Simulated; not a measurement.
# Be2, r2SCAN: a self-consistent calculation at fixed positions

Program: an electronic-structure code (development build), plane waves with its own PAW datasets. The system is an isolated atom, molecule or cluster in a periodic box.

## Input

Lengths are in Å, energies in eV and positions fractional. Keys for the starting density, mixing and convergence are left out.

```yaml
crystal:
  lattice:
    - [10.523271, 0.0, 0.0]
    - [0.0, 12.673703, 0.0]
    - [0.0, 0.0, 11.851538]
  atoms:
    - { symbol: Be, position: [0.969972, 0.183204, 0.548812] }
    - { symbol: Be, position: [0.147538, 0.315335, 0.577483] }
kpoints:
  mp_grid: { grid: [1, 1, 1], shift: [0.0, 0.0, 0.0] }
magnetization:
  spin_polarized: false
scf:
  occupations: { method: methfessel_paxton, width: 0.1954 }
  lower_state_search: "off"
hamiltonian:
  pseudopotentials: { kind: paw }
  xc: r2scan
basis:
  ecutwfc: 500
```

## Result

- Free energy: -179.4333 eV per cell, -89.7167 eV per atom (its zero depends on the PAW datasets)
- Energy extrapolated to zero smearing: -179.4333 eV per cell
- Valence electrons: 4
- k-points at the start of the run: 1
- Spin: not polarised

Electrons near each atom are the smooth valence density's integral over a sphere (radii in Å: Be 1.31). The spheres may overlap, only waves up to 11 Å⁻¹ are summed, and the values aren't ionic charges.

| Atom | Electrons |
|---|---|
| Be 1 | 1.10 |
| Be 2 | 1.10 |

Long-wave Fourier components of the smooth valence density, as its integral over the cell times exp(-iG·r), in electrons:

| h k l | d, Å | Re | Im |
|---|---|---|---|
| 0 1 0 | 12.674 | 0.02 | -3.31 |
| 0 0 1 | 11.851 | -3.33 | 1.39 |
| 1 0 0 | 10.523 | 2.73 | -1.06 |
| 0 1 1 | 8.656 | 1.09 | 2.65 |
| 0 1 -1 | 8.656 | -1.22 | 2.88 |
| 1 1 0 | 8.096 | -0.60 | -1.57 |
| 1 -1 0 | 8.096 | 1.17 | 2.99 |
| 1 0 1 | 7.869 | -1.79 | 1.72 |
| 1 0 -1 | 7.869 | -2.82 | -0.08 |
| 1 1 1 | 6.685 | 0.90 | 0.94 |
| 1 1 -1 | 6.685 | -0.06 | 1.77 |
| 1 -1 1 | 6.685 | -1.99 | -2.05 |
| 1 -1 -1 | 6.685 | 0.07 | -2.94 |
| 0 2 0 | 6.337 | -1.83 | -0.02 |

This state isn't known to be the ground state.
